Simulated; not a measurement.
# Ge, a composed functional: a self-consistent calculation at fixed positions

Program: an electronic-structure code (development build), plane waves with its own PAW datasets. The system is an isolated atom, molecule or cluster in a periodic box.

## Input

Lengths are in Å, energies in eV and positions fractional. Keys for the starting density, mixing and convergence are left out.

```yaml
crystal:
  lattice:
    - [9.142222, 0.0, 0.0]
    - [0.0, 9.049761, 0.0]
    - [0.0, 0.0, 11.458467]
  atoms:
    - { symbol: Ge, position: [0.321869, 0.245805, 0.75173] }
kpoints:
  mp_grid: { grid: [1, 1, 1], shift: [0.0, 0.0, 0.0] }
magnetization:
  spin_polarized: false
scf:
  occupations: { method: fermi_dirac }
  lower_state_search: "off"
hamiltonian:
  pseudopotentials: { kind: paw }
  xc: { exchange: r2scan, correlation: pbesol }
basis:
  ecutwfc: 500
```

## Result

- Free energy: -4303.2807 eV per cell, -4303.2807 eV per atom (its zero depends on the PAW datasets)
- Energy extrapolated to zero smearing: -4303.0899 eV per cell
- Valence electrons: 14
- k-points at the start of the run: 1
- Spin: not polarised

Electrons near each atom are the smooth valence density's integral over a sphere (radii in Å: Ge 1.40). The spheres may overlap, only waves up to 11 Å⁻¹ are summed, and the values aren't ionic charges.

| Atom | Electrons |
|---|---|
| Ge 1 | 12.31 |

Long-wave Fourier components of the smooth valence density, as its integral over the cell times exp(-iG·r), in electrons:

| h k l | d, Å | Re | Im |
|---|---|---|---|
| 0 0 1 | 11.459 | 0.15 | 13.5 |
| 1 0 0 | 9.142 | -5.78 | -11.9 |
| 0 1 0 | 9.050 | 0.35 | -13.2 |
| 1 0 1 | 7.146 | 11.5 | -5.72 |
| 1 0 -1 | 7.146 | -11.6 | 5.47 |
| 0 1 1 | 7.102 | 12.8 | 0.20 |
| 0 1 -1 | 7.102 | -12.8 | -0.48 |
| 1 1 0 | 6.432 | -11.5 | 5.19 |
| 1 -1 0 | 6.432 | 11.2 | -5.79 |
| 0 0 2 | 5.729 | -12.3 | 0.27 |
| 1 1 1 | 5.609 | -5.16 | -11.1 |
| 1 1 -1 | 5.609 | 4.92 | 11.2 |
| 1 -1 1 | 5.609 | 5.74 | 10.8 |
| 1 -1 -1 | 5.609 | -5.50 | -10.9 |

This state isn't known to be the ground state.
